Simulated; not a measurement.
# S2CrTi, LDA: a self-consistent calculation at fixed positions

Program: an electronic-structure code (development build), plane waves with its own PAW datasets. The cell is a known structure type with other elements put in, at an estimated volume. It was generated, and needn't be a real material.

## Input

Lengths are in Å, energies in eV and positions fractional. Keys for the starting density, mixing and convergence are left out.

```yaml
crystal:
  lattice:
    - [1.78815961, 3.09718232, 0.0]
    - [-1.78815961, 3.09718232, 0.0]
    - [-1.78815961, 1.03239038, 6.44188004]
  atoms:
    - { symbol: S, position: [0.26, 0.48, 0.78] }
    - { symbol: Cr, position: [0.86, 0.28, 0.58], spin: 3, spin_axis: [-0.01283, 0.5238, 0.85175] }
    - { symbol: S, position: [0.13, 0.74, 0.39] }
    - { symbol: Ti, position: [0.0, 0.0, 0.0], spin: 1, spin_axis: [0.46004, 0.2508, -0.85174] }
kpoints:
  mp_grid: { grid: [6, 6, 3], shift: [0.0, 0.5, 0.5] }
magnetization:
  noncollinear: true
  spin_orbit: false
scf:
  occupations: { method: cold, width: 0.0582 }
hamiltonian:
  pseudopotentials: { kind: paw }
  xc: lda
basis:
  ecutwfc: 420
```

## Result

- Free energy: -7514.0395 eV per cell, -1878.5099 eV per atom (its zero depends on the PAW datasets)
- Energy extrapolated to zero smearing: -7514.0395 eV per cell
- Valence electrons: 38
- k-points at the start of the run: 33
- Spin: spinor wavefunctions
- Total spin moment of the cell: about (0.0, 1.1, 1.7) μB

Electrons near each atom are the smooth valence density's integral over a sphere (radii in Å: S 1.32, Cr 1.40, Ti 1.40). The spheres may overlap, only waves up to 11 Å⁻¹ are summed, and the values aren't ionic charges. The spin moments are the program's own, under a smooth weight round each atom that overlaps its neighbours', so an atom can show some of a neighbour's spin and they needn't add up to the total.

| Atom | Electrons | Spin moment (x, y, z), μB |
|---|---|---|
| S 1 | 5.59 | 0.00, 0.01, 0.02 |
| Cr 2 | 13.58 | -0.01, 0.94, 1.48 |
| S 3 | 5.44 | 0.00, 0.00, 0.00 |
| Ti 4 | 10.84 | 0.00, 0.01, 0.01 |

Long-wave Fourier components of the smooth valence density, as its integral over the cell times exp(-iG·r), in electrons:

| h k l | d, Å | Re | Im |
|---|---|---|---|
| 0 0 1 | 6.442 | -3.48 | 7.79 |
| 0 0 2 | 3.221 | 10.7 | -4.18 |
| 0 1 1 | 3.058 | 15.1 | 2.75 |
| 1 0 0 | 3.058 | 15.1 | 2.75 |
| 1 1 0 | 3.058 | 15.1 | -2.75 |
| 0 1 0 | 2.949 | 2.80 | -6.93 |
| 1 0 -1 | 2.949 | 2.80 | -6.93 |
| 1 1 1 | 2.949 | 2.80 | 6.93 |
| 1 1 -1 | 2.607 | -1.50 | 3.33 |
| 0 1 2 | 2.607 | -1.49 | -3.33 |
| 1 0 1 | 2.607 | -1.50 | -3.33 |
| 0 1 -1 | 2.417 | 2.03 | 7.78 |
| 1 0 -2 | 2.417 | 2.03 | 7.78 |
| 1 1 2 | 2.417 | 2.03 | -7.78 |

This state isn't known to be the ground state.
